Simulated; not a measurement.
# Cd4I4Li4, PBE: a self-consistent calculation at fixed positions

Program: an electronic-structure code (development build), plane waves with its own PAW datasets. The cell is a known structure type with other elements put in, at an estimated volume. It was generated, and needn't be a real material.

## Input

Lengths are in Å, energies in eV and positions fractional. Keys for the starting density, mixing and convergence are left out.

```yaml
crystal:
  lattice:
    - [7.684652, 0.0, 0.0]
    - [0.0, 4.585047, 0.0]
    - [0.0, 0.0, 8.940327]
  atoms:
    - { symbol: Cd, position: [0.1453, 0.25, 0.062] }
    - { symbol: Cd, position: [0.3547, 0.75, 0.562] }
    - { symbol: Cd, position: [0.6453, 0.25, 0.438] }
    - { symbol: Cd, position: [0.8547, 0.75, 0.938] }
    - { symbol: I, position: [0.26111, 0.25, 0.37497] }
    - { symbol: I, position: [0.23889, 0.75, 0.87497] }
    - { symbol: I, position: [0.76111, 0.25, 0.12503] }
    - { symbol: I, position: [0.73889, 0.75, 0.62503] }
    - { symbol: Li, position: [0.03654, 0.25, 0.68344] }
    - { symbol: Li, position: [0.46346, 0.75, 0.18344] }
    - { symbol: Li, position: [0.53654, 0.25, 0.81656] }
    - { symbol: Li, position: [0.96346, 0.75, 0.31656] }
kpoints:
  mp_grid: { grid: [3, 4, 2], shift: [0.0, 0.0, 0.0] }
magnetization:
  spin_polarized: false
scf:
  occupations: { method: fermi_dirac, width: 0.0101 }
  lower_state_search: "off"
hamiltonian:
  pseudopotentials: { kind: paw }
  xc: pbe
basis:
  ecutwfc: 420
```

## Result

- Free energy: -63887.4447 eV per cell, -5323.9537 eV per atom (its zero depends on the PAW datasets)
- Energy extrapolated to zero smearing: -63887.4447 eV per cell
- Valence electrons: 160
- k-points at the start of the run: 12
- Spin: not polarised

Electrons near each atom are the smooth valence density's integral over a sphere (radii in Å: Cd 1.40, I 1.40, Li 1.40). The spheres may overlap, only waves up to 11 Å⁻¹ are summed, and the values aren't ionic charges.

| Atom | Electrons |
|---|---|
| Cd 1 | 18.79 |
| Cd 2 | 18.79 |
| Cd 3 | 18.79 |
| Cd 4 | 18.79 |
| I 5 | 15.12 |
| I 6 | 15.12 |
| I 7 | 15.12 |
| I 8 | 15.12 |
| Li 9 | 2.31 |
| Li 10 | 2.31 |
| Li 11 | 2.31 |
| Li 12 | 2.31 |

Long-wave Fourier components of the smooth valence density, as its integral over the cell times exp(-iG·r), in electrons:

| h k l | d, Å | Re | Im |
|---|---|---|---|
| 1 0 1 | 5.828 | 39.3 | 0.00 |
| 1 0 -1 | 5.828 | 39.3 | 0.00 |
| 0 0 2 | 4.470 | 41.0 | 0.00 |
| 0 1 1 | 4.080 | -51.9 | 0.00 |
| 0 1 -1 | 4.080 | 51.9 | 0.00 |
| 1 0 2 | 3.864 | 12.4 | 0.00 |
| 1 0 -2 | 3.864 | -12.4 | 0.00 |
| 2 0 0 | 3.842 | -56.5 | 0.00 |
| 1 1 1 | 3.603 | -10.5 | 0.00 |
| 1 1 -1 | 3.603 | -10.5 | 0.00 |
| 1 -1 1 | 3.603 | 10.5 | 0.00 |
| 1 -1 -1 | 3.603 | 10.5 | 0.00 |
| 2 0 1 | 3.530 | -14.4 | 0.00 |
| 2 0 -1 | 3.530 | 14.4 | 0.00 |

This state isn't known to be the ground state.
